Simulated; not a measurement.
# Mn2P2Cs2, PBE0: a self-consistent calculation at fixed positions

Program: an electronic-structure code (development build), plane waves with its own PAW datasets. The cell is a known structure type with other elements put in, then strained and with its atoms displaced. It was generated, and needn't be a real material.

## Input

Lengths are in Å, energies in eV and positions fractional. Keys for the starting density, mixing and convergence are left out.

```yaml
crystal:
  lattice:
    - [4.336855, 0.033728, 0.007365]
    - [0.033728, 4.380941, 0.009824]
    - [0.013733, 0.018319, 7.967385]
  atoms:
    - { symbol: Mn, position: [0.99677, 0.009386, 0.010031], spin: 4.5 }
    - { symbol: Mn, position: [0.496799, 0.481237, 0.002099], spin: 4.5 }
    - { symbol: P, position: [0.021658, 0.507, 0.17661] }
    - { symbol: P, position: [0.495223, 0.991286, 0.826144] }
    - { symbol: Cs, position: [0.00443, 0.515919, 0.654239] }
    - { symbol: Cs, position: [0.506841, 0.008219, 0.352371] }
kpoints:
  mp_grid: { grid: [4, 4, 3], shift: [0, 0, 0] }
magnetization:
  spin_polarized: true
scf:
  occupations: { method: fermi_dirac }
hamiltonian:
  pseudopotentials: { kind: paw }
  xc: pbe0
basis:
  ecutwfc: 420
```

## Result

- Free energy: -20661.8398 eV per cell, -3443.6400 eV per atom (its zero depends on the PAW datasets)
- Energy extrapolated to zero smearing: -20661.8398 eV per cell
- Valence electrons: 58
- k-points at the start of the run: 26
- Spin: collinear
- Total spin moment of the cell: about 0.0 μB

Electrons near each atom are the smooth valence density's integral over a sphere (radii in Å: Mn 1.40, P 1.39, Cs 1.40). The spheres may overlap, only waves up to 11 Å⁻¹ are summed, and the values aren't ionic charges. The spin moments are the program's own, from other spheres that don't overlap.

| Atom | Electrons | Spin moment, μB |
|---|---|---|
| Mn 1 | 14.04 | -4.27 |
| Mn 2 | 14.05 | 4.22 |
| P 3 | 4.62 | 0.00 |
| P 4 | 4.58 | 0.00 |
| Cs 5 | 6.74 | 0.00 |
| Cs 6 | 6.74 | 0.00 |

Long-wave Fourier components of the smooth valence density, as the integral over the cell of the density times exp(-iG·r), in electrons:

| h k l | d, Å | Re | Im |
|---|---|---|---|
| 0 0 1 | 7.967 | 23.4 | -0.92 |
| 0 1 0 | 4.380 | 0.08 | -1.61 |
| 1 0 0 | 4.336 | -0.02 | -0.47 |
| 0 0 2 | 3.984 | 17.0 | -1.62 |
| 0 1 1 | 3.846 | -0.71 | -4.69 |
| 0 1 -1 | 3.831 | 0.56 | 0.57 |
| 1 0 1 | 3.814 | 0.06 | 1.24 |
| 1 0 -1 | 3.803 | 0.07 | -1.75 |
| 1 1 0 | 3.106 | 10.5 | 1.95 |
| 1 -1 0 | 3.058 | 10.7 | -0.20 |
| 0 1 2 | 2.954 | 0.54 | 5.29 |
| 0 1 -2 | 2.941 | -0.03 | -9.12 |
| 1 0 2 | 2.939 | -0.67 | -9.02 |
| 1 0 -2 | 2.929 | -0.01 | 9.27 |

This state isn't known to be the ground state.
